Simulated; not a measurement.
# Nb2CoBa3O9, a composed functional: a self-consistent calculation at fixed positions

Program: an electronic-structure code (development build), plane waves with its own PAW datasets. The cell is a known structure type with other elements put in, at an estimated volume. It was generated, and needn't be a real material.

## Input

Lengths are in Å, energies in eV and positions fractional. Keys for the starting density, mixing and convergence are left out.

```yaml
crystal:
  lattice:
    - [2.938989, 5.090466, 0.0]
    - [-2.938979, 5.090466, 0.0]
    - [0.0, 0.0, 7.224154]
  atoms:
    - { symbol: Nb, position: [0.3333, 0.3334, 0.174] }
    - { symbol: Nb, position: [0.6667, 0.6666, 0.826] }
    - { symbol: Co, position: [0.0, 0.0, 0.5] }
    - { symbol: Ba, position: [0.0, 0.0, 0.0] }
    - { symbol: Ba, position: [0.3333, 0.3334, 0.6659] }
    - { symbol: Ba, position: [0.6667, 0.6666, 0.3341] }
    - { symbol: O, position: [0.5, 0.5, 0.0] }
    - { symbol: O, position: [0.0, 0.5, 0.0] }
    - { symbol: O, position: [0.5, 0.0, 0.0] }
    - { symbol: O, position: [0.1732, 0.1732, 0.3216] }
    - { symbol: O, position: [0.6536, 0.1732, 0.3216] }
    - { symbol: O, position: [0.1732, 0.6536, 0.3216] }
    - { symbol: O, position: [0.3464, 0.8268, 0.6784] }
    - { symbol: O, position: [0.8268, 0.8268, 0.6784] }
    - { symbol: O, position: [0.8268, 0.3464, 0.6784] }
kpoints:
  mp_grid: { grid: [4, 4, 3], shift: [0.0, 0.0, 0.5] }
magnetization:
  spin_polarized: false
scf:
  occupations: { method: fermi_dirac }
  lower_state_search: "off"
hamiltonian:
  pseudopotentials: { kind: paw }
  xc:
    exchange: { pbe: { weight: 1.0, kappa: 0.529, mu: 0.1138 } }
    correlation: pbe
basis:
  ecutwfc: 420
```

## Result

- Free energy: -36596.9216 eV per cell, -2439.7948 eV per atom (its zero depends on the PAW datasets)
- Energy extrapolated to zero smearing: -36596.8175 eV per cell
- Valence electrons: 127
- k-points at the start of the run: 17
- Spin: not polarised

Electrons near each atom are the smooth valence density's integral over a sphere (radii in Å: Nb 1.40, Co 1.39, Ba 1.40, O 0.95). The spheres may overlap, only waves up to 11 Å⁻¹ are summed, and the values aren't ionic charges.

| Atom | Electrons |
|---|---|
| Nb 1 | 11.93 |
| Nb 2 | 11.93 |
| Co 3 | 16.27 |
| Ba 4 | 7.36 |
| Ba 5 | 7.34 |
| Ba 6 | 7.34 |
| O 7 | 5.66 |
| O 8 | 5.66 |
| O 9 | 5.66 |
| O 10 | 5.63 |
| O 11 | 5.63 |
| O 12 | 5.63 |
| O 13 | 5.63 |
| O 14 | 5.63 |
| O 15 | 5.63 |

Long-wave Fourier components of the smooth valence density, as its integral over the cell times exp(-iG·r), in electrons:

| h k l | d, Å | Re | Im |
|---|---|---|---|
| 0 0 1 | 7.224 | -3.38 | 0.00 |
| 1 0 0 | 5.090 | 3.59 | 0.00 |
| 1 1 0 | 5.090 | 3.59 | 0.00 |
| 0 1 0 | 5.090 | 3.58 | 0.00 |
| 1 0 1 | 4.161 | -31.1 | 0.00 |
| 1 0 -1 | 4.161 | -2.58 | 0.00 |
| 1 1 1 | 4.161 | -2.58 | 0.00 |
| 1 1 -1 | 4.161 | -31.1 | 0.00 |
| 0 1 1 | 4.161 | -31.1 | 0.00 |
| 0 1 -1 | 4.161 | -2.58 | 0.00 |
| 0 0 2 | 3.612 | 0.82 | 0.00 |
| 1 0 2 | 2.946 | 7.13 | 0.00 |
| 1 0 -2 | 2.946 | 22.2 | 0.00 |
| 1 1 2 | 2.946 | 22.2 | 0.00 |

This state isn't known to be the ground state.
